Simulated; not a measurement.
# Ca2S2Cu2Se2, PBE: a self-consistent calculation at fixed positions

Program: an electronic-structure code (development build), plane waves with its own PAW datasets. The cell is a known structure type with other elements put in, at an estimated volume. It was generated, and needn't be a real material.

## Input

Lengths are in Å, energies in eV and positions fractional. Keys for the starting density, mixing and convergence are left out.

```yaml
crystal:
  lattice:
    - [4.174675, 0.0, 0.0]
    - [0.0, 4.174675, 0.0]
    - [0.0, 0.0, 9.137643]
  atoms:
    - { symbol: Ca, position: [0.25, 0.25, 0.1677] }
    - { symbol: Ca, position: [0.75, 0.75, 0.8323] }
    - { symbol: S, position: [0.25, 0.25, 0.6648] }
    - { symbol: S, position: [0.75, 0.75, 0.3352] }
    - { symbol: Cu, position: [0.25, 0.75, 0.0] }
    - { symbol: Cu, position: [0.75, 0.25, 0.0] }
    - { symbol: Se, position: [0.25, 0.75, 0.5] }
    - { symbol: Se, position: [0.75, 0.25, 0.5] }
kpoints:
  mp_grid: { grid: [4, 4, 2], shift: [0.0, 0.0, 0.5] }
magnetization:
  spin_polarized: false
scf:
  occupations: { method: fermi_dirac }
  lower_state_search: "off"
hamiltonian:
  pseudopotentials: { kind: paw }
  xc: pbe
basis:
  ecutwfc: 420
```

## Result

- Free energy: -29622.1914 eV per cell, -3702.7739 eV per atom (its zero depends on the PAW datasets)
- Energy extrapolated to zero smearing: -29622.0626 eV per cell
- Valence electrons: 102
- k-points at the start of the run: 6
- Spin: not polarised

Electrons near each atom are the smooth valence density's integral over a sphere (radii in Å: Ca 1.40, S 1.32, Cu 1.40, Se 1.40). The spheres may overlap, only waves up to 11 Å⁻¹ are summed, and the values aren't ionic charges.

| Atom | Electrons |
|---|---|
| Ca 1 | 8.67 |
| Ca 2 | 8.67 |
| S 3 | 5.26 |
| S 4 | 5.26 |
| Cu 5 | 18.52 |
| Cu 6 | 18.52 |
| Se 7 | 14.96 |
| Se 8 | 14.96 |

Long-wave Fourier components of the smooth valence density, as its integral over the cell times exp(-iG·r), in electrons:

| h k l | d, Å | Re | Im |
|---|---|---|---|
| 0 0 1 | 9.138 | 9.87 | 0.00 |
| 0 0 2 | 4.569 | 48.5 | 0.00 |
| 0 1 1 | 3.797 | -5.32 | 0.00 |
| 0 1 -1 | 3.797 | 5.32 | 0.00 |
| 1 0 1 | 3.797 | -5.32 | 0.00 |
| 1 0 -1 | 3.797 | 5.32 | 0.00 |
| 0 1 2 | 3.082 | -14.6 | 0.00 |
| 0 1 -2 | 3.082 | 14.6 | 0.00 |
| 1 0 2 | 3.082 | -14.6 | 0.00 |
| 1 0 -2 | 3.082 | 14.6 | 0.00 |
| 0 0 3 | 3.046 | 1.46 | 0.00 |
| 1 1 0 | 2.952 | 34.2 | 0.00 |
| 1 -1 0 | 2.952 | -34.2 | 0.00 |
| 1 1 1 | 2.809 | 4.56 | 0.00 |

This state isn't known to be the ground state.
